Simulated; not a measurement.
# CaCoO2, PBE: a self-consistent calculation at fixed positions

Program: an electronic-structure code (development build), plane waves with its own PAW datasets. The cell is a known structure type with other elements put in, then strained and with its atoms displaced. It was generated, and needn't be a real material.

## Input

Lengths are in Å, energies in eV and positions fractional. Keys for the starting density, mixing and convergence are left out.

```yaml
crystal:
  lattice:
    - [0.810773, -3.078891, -0.034235]
    - [0.738806, -1.493834, -2.560074]
    - [5.534182, 2.899047, 0.101553]
  atoms:
    - { symbol: Ca, position: [0.014298, 0.973706, 0.002256] }
    - { symbol: Co, position: [0.956189, 0.513862, 0.502388] }
    - { symbol: O, position: [0.247545, 0.885174, 0.336179] }
    - { symbol: O, position: [0.784857, 0.088245, 0.683895] }
kpoints:
  mp_grid: { grid: [7, 7, 3], shift: [0.0, 0.5, 0.0] }
magnetization:
  spin_polarized: false
scf:
  occupations: { method: fermi_dirac }
  lower_state_search: "off"
hamiltonian:
  pseudopotentials: { kind: paw }
  xc: pbe
basis:
  ecutwfc: 420
```

## Result

- Free energy: -8075.9607 eV per cell, -2018.9902 eV per atom (its zero depends on the PAW datasets)
- Energy extrapolated to zero smearing: -8075.9107 eV per cell
- Valence electrons: 39
- k-points at the start of the run: 74
- Spin: not polarised

Electrons near each atom are the smooth valence density's integral over a sphere (radii in Å: Ca 1.40, Co 1.39, O 0.95). The spheres may overlap, only waves up to 11 Å⁻¹ are summed, and the values aren't ionic charges.

| Atom | Electrons |
|---|---|
| Ca 1 | 9.19 |
| Co 2 | 16.94 |
| O 3 | 5.67 |
| O 4 | 5.68 |

Long-wave Fourier components of the smooth valence density, as its integral over the cell times exp(-iG·r), in electrons:

| h k l | d, Å | Re | Im |
|---|---|---|---|
| 0 0 1 | 6.049 | -12.4 | 0.45 |
| 0 0 2 | 3.025 | 12.9 | 0.12 |
| 1 1 0 | 2.711 | -0.71 | -1.93 |
| 1 0 -1 | 2.628 | 0.67 | -3.99 |
| 1 1 -1 | 2.611 | 19.1 | 2.89 |
| 1 0 0 | 2.588 | 17.0 | 2.59 |
| 0 1 0 | 2.547 | -0.14 | 2.35 |
| 0 1 1 | 2.451 | 17.0 | -0.39 |
| 1 1 1 | 2.356 | 8.16 | 2.75 |
| 1 0 -2 | 2.265 | 8.23 | 2.79 |
| 0 1 -1 | 2.256 | 8.54 | -0.92 |
| 1 0 1 | 2.191 | -12.1 | -2.06 |
| 1 1 -2 | 2.172 | -12.5 | -2.50 |
| 0 1 2 | 2.070 | -11.9 | 1.92 |

This state isn't known to be the ground state.
